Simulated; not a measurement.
# AlSrSi, PBE: a self-consistent calculation at fixed positions

Program: an electronic-structure code (development build), plane waves with its own PAW datasets. The cell is a known structure type with other elements put in, at an estimated volume. It was generated, and needn't be a real material.

## Input

Lengths are in Å, energies in eV and positions fractional. Keys for the starting density, mixing and convergence are left out.

```yaml
crystal:
  lattice:
    - [0.0, 3.341226, 3.341226]
    - [3.341226, 0.0, 3.341226]
    - [3.341226, 3.341226, 0.0]
  atoms:
    - { symbol: Al, position: [0.0, 0.0, 0.0] }
    - { symbol: Sr, position: [0.5, 0.5, 0.5] }
    - { symbol: Si, position: [0.25, 0.25, 0.25] }
kpoints:
  mp_grid: { grid: [5, 5, 5], shift: [0.0, 0.0, 0.0] }
magnetization:
  spin_polarized: false
scf:
  occupations: { method: fermi_dirac, width: 0.0881 }
  lower_state_search: "off"
hamiltonian:
  pseudopotentials: { kind: paw }
  xc: pbe
basis:
  ecutwfc: 420
```

## Result

- Free energy: -4717.5734 eV per cell, -1572.5245 eV per atom (its zero depends on the PAW datasets)
- Energy extrapolated to zero smearing: -4717.5598 eV per cell
- Valence electrons: 17
- k-points at the start of the run: 10
- Spin: not polarised

Electrons near each atom are the smooth valence density's integral over a sphere (radii in Å: Al 1.40, Sr 1.40, Si 1.40). The spheres may overlap, only waves up to 11 Å⁻¹ are summed, and the values aren't ionic charges.

| Atom | Electrons |
|---|---|
| Al 1 | 1.84 |
| Sr 2 | 8.20 |
| Si 3 | 3.21 |

Long-wave Fourier components of the smooth valence density, as the integral over the cell of the density times exp(-iG·r), in electrons:

| h k l | d, Å | Re | Im |
|---|---|---|---|
| 0 0 1 | 3.858 | -4.90 | -1.87 |
| 0 1 0 | 3.858 | -4.90 | -1.87 |
| 1 0 0 | 3.858 | -4.90 | -1.87 |
| 1 1 1 | 3.858 | -4.90 | 1.87 |
| 0 1 1 | 3.341 | 4.46 | 0.00 |
| 1 0 1 | 3.341 | 4.46 | 0.00 |
| 1 1 0 | 3.341 | 4.46 | 0.00 |
| 0 1 -1 | 2.363 | 3.64 | 0.00 |
| 1 0 -1 | 2.363 | 3.64 | 0.00 |
| 1 1 2 | 2.363 | 3.64 | 0.00 |
| 1 2 1 | 2.363 | 3.64 | 0.00 |
| 1 -1 0 | 2.363 | 3.64 | 0.00 |
| 2 1 1 | 2.363 | 3.64 | 0.00 |
| 0 1 2 | 2.015 | -2.53 | -0.04 |

This state isn't known to be the ground state.
